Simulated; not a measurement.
# Zr2Pd, r2SCAN +U: a self-consistent calculation at fixed positions

Program: an electronic-structure code (development build), plane waves with its own PAW datasets. The cell matches entry 1522408 of the Crystallography Open Database, at 1.045 times its volume per atom.

## Input

Lengths are in Å, energies in eV and positions fractional. Keys for the starting density, mixing and convergence are left out.

```yaml
crystal:
  lattice:
    - [0.0, 3.357104, 0.0]
    - [3.357104, 0.0, 0.0]
    - [1.678552, 1.678552, -5.525737]
  atoms:
    - { symbol: Zr, position: [0.3446, 0.3446, 0.3108] }
    - { symbol: Zr, position: [0.6554, 0.6554, 0.6892] }
    - { symbol: Pd, position: [0.0, 0.0, 0.0] }
kpoints:
  mp_grid: { grid: [6, 6, 3], shift: [0.0, 0.0, 0.0] }
magnetization:
  spin_polarized: false
scf:
  occupations: { method: gaussian, width: 0.1281 }
  lower_state_search: "off"
hamiltonian:
  pseudopotentials: { kind: paw }
  xc: r2scan
  hubbard:
    projectors: all-electron-ortho-atomic
    sites: [{ species: Zr, l: d, u_eff: 7.67 }]
basis:
  ecutwfc: 500
```

## Result

- Free energy: -15361.6488 eV per cell, -5120.5496 eV per atom (its zero depends on the PAW datasets)
- Energy extrapolated to zero smearing: -15361.6412 eV per cell
- Valence electrons: 42
- k-points at the start of the run: 34
- Spin: not polarised

Electrons near each atom are the smooth valence density's integral over a sphere (radii in Å: Zr 1.40, Pd 1.40). The spheres may overlap, only waves up to 11 Å⁻¹ are summed, and the values aren't ionic charges.

| Atom | Electrons |
|---|---|
| Zr 1 | 9.93 |
| Zr 2 | 9.93 |
| Pd 3 | 17.48 |

Eigenvalues of the Hubbard occupation matrices (for one spin):

- Zr 1 4d: 0.09 0.10 0.27 0.49 0.51
- Zr 2 4d: 0.09 0.10 0.27 0.49 0.51

Long-wave Fourier components of the smooth valence density, as its integral over the cell times exp(-iG·r), in electrons:

| h k l | d, Å | Re | Im |
|---|---|---|---|
| 0 0 1 | 5.526 | 8.70 | 0.00 |
| 0 1 0 | 3.212 | 5.27 | 0.00 |
| 0 1 1 | 3.212 | 5.27 | 0.00 |
| 1 0 0 | 3.212 | 5.27 | 0.00 |
| 1 0 1 | 3.212 | 5.27 | 0.00 |
| 0 0 2 | 2.763 | 3.61 | 0.00 |
| 0 1 2 | 2.481 | 18.7 | 0.00 |
| 0 1 -1 | 2.481 | 18.7 | 0.00 |
| 1 0 2 | 2.481 | 18.7 | 0.00 |
| 1 0 -1 | 2.481 | 18.7 | 0.00 |
| 1 1 1 | 2.374 | 17.8 | 0.00 |
| 1 -1 0 | 2.374 | 17.8 | 0.00 |
| 1 1 0 | 2.181 | 5.51 | 0.00 |
| 1 1 2 | 2.181 | 5.50 | 0.00 |

A later search on this cell and these settings reached a lower state, so the state above isn't the ground state.
